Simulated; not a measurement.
# Ni4CeCd, PBE: a self-consistent calculation at fixed positions

Program: an electronic-structure code (development build), plane waves with its own PAW datasets. The cell matches entry 7222711 of the Crystallography Open Database, at 1.035 times its volume per atom.

## Input

Lengths are in Å, energies in eV and positions fractional. Keys for the starting density, mixing and convergence are left out.

```yaml
crystal:
  lattice:
    - [0.0, 3.575457, 3.575457]
    - [3.575457, 0.0, 3.575457]
    - [3.575457, 3.575457, 0.0]
  atoms:
    - { symbol: Ni, position: [0.62567, 0.62567, 0.62567] }
    - { symbol: Ni, position: [0.12299, 0.62567, 0.62567] }
    - { symbol: Ni, position: [0.62567, 0.62567, 0.12299] }
    - { symbol: Ni, position: [0.62567, 0.12299, 0.62567] }
    - { symbol: Ce, position: [0.25, 0.25, 0.25] }
    - { symbol: Cd, position: [0.0, 0.0, 0.0] }
kpoints:
  mp_grid: { grid: [4, 4, 4], shift: [0.0, 0.0, 0.0] }
magnetization:
  spin_polarized: false
scf:
  occupations: { method: fermi_dirac }
  lower_state_search: "off"
hamiltonian:
  pseudopotentials: { kind: paw }
  xc: pbe
basis:
  ecutwfc: 420
```

## Result

- Free energy: -38191.0739 eV per cell, -6365.1790 eV per atom (its zero depends on the PAW datasets)
- Energy extrapolated to zero smearing: -38190.9854 eV per cell
- Valence electrons: 104
- k-points at the start of the run: 8
- Spin: not polarised

Electrons near each atom are the smooth valence density's integral over a sphere (radii in Å: Ni 1.38, Ce 1.40, Cd 1.40). The spheres may overlap, only waves up to 11 Å⁻¹ are summed, and the values aren't ionic charges.

| Atom | Electrons |
|---|---|
| Ni 1 | 17.72 |
| Ni 2 | 17.72 |
| Ni 3 | 17.72 |
| Ni 4 | 17.72 |
| Ce 5 | 9.43 |
| Cd 6 | 18.84 |

Long-wave Fourier components of the smooth valence density, as the integral over the cell of the density times exp(-iG·r), in electrons:

| h k l | d, Å | Re | Im |
|---|---|---|---|
| 0 1 0 | 4.129 | -5.56 | 15.0 |
| 1 0 0 | 4.129 | -5.56 | 15.0 |
| 1 1 1 | 4.129 | -5.56 | -15.0 |
| 0 0 1 | 4.129 | -5.56 | 15.0 |
| 0 1 1 | 3.575 | 8.52 | 0.00 |
| 1 0 1 | 3.575 | 8.52 | 0.00 |
| 1 1 0 | 3.575 | 8.52 | 0.00 |
| 1 1 2 | 2.528 | 15.0 | 0.00 |
| 1 2 1 | 2.528 | 15.0 | 0.00 |
| 1 -1 0 | 2.528 | 15.0 | 0.00 |
| 2 1 1 | 2.528 | 15.0 | 0.00 |
| 0 1 -1 | 2.528 | 15.0 | 0.00 |
| 1 0 -1 | 2.528 | 15.0 | 0.00 |
| 0 1 2 | 2.156 | 25.8 | 17.6 |

This state isn't known to be the ground state. Spin polarisation was switched off, and a magnetic state may lie much lower.
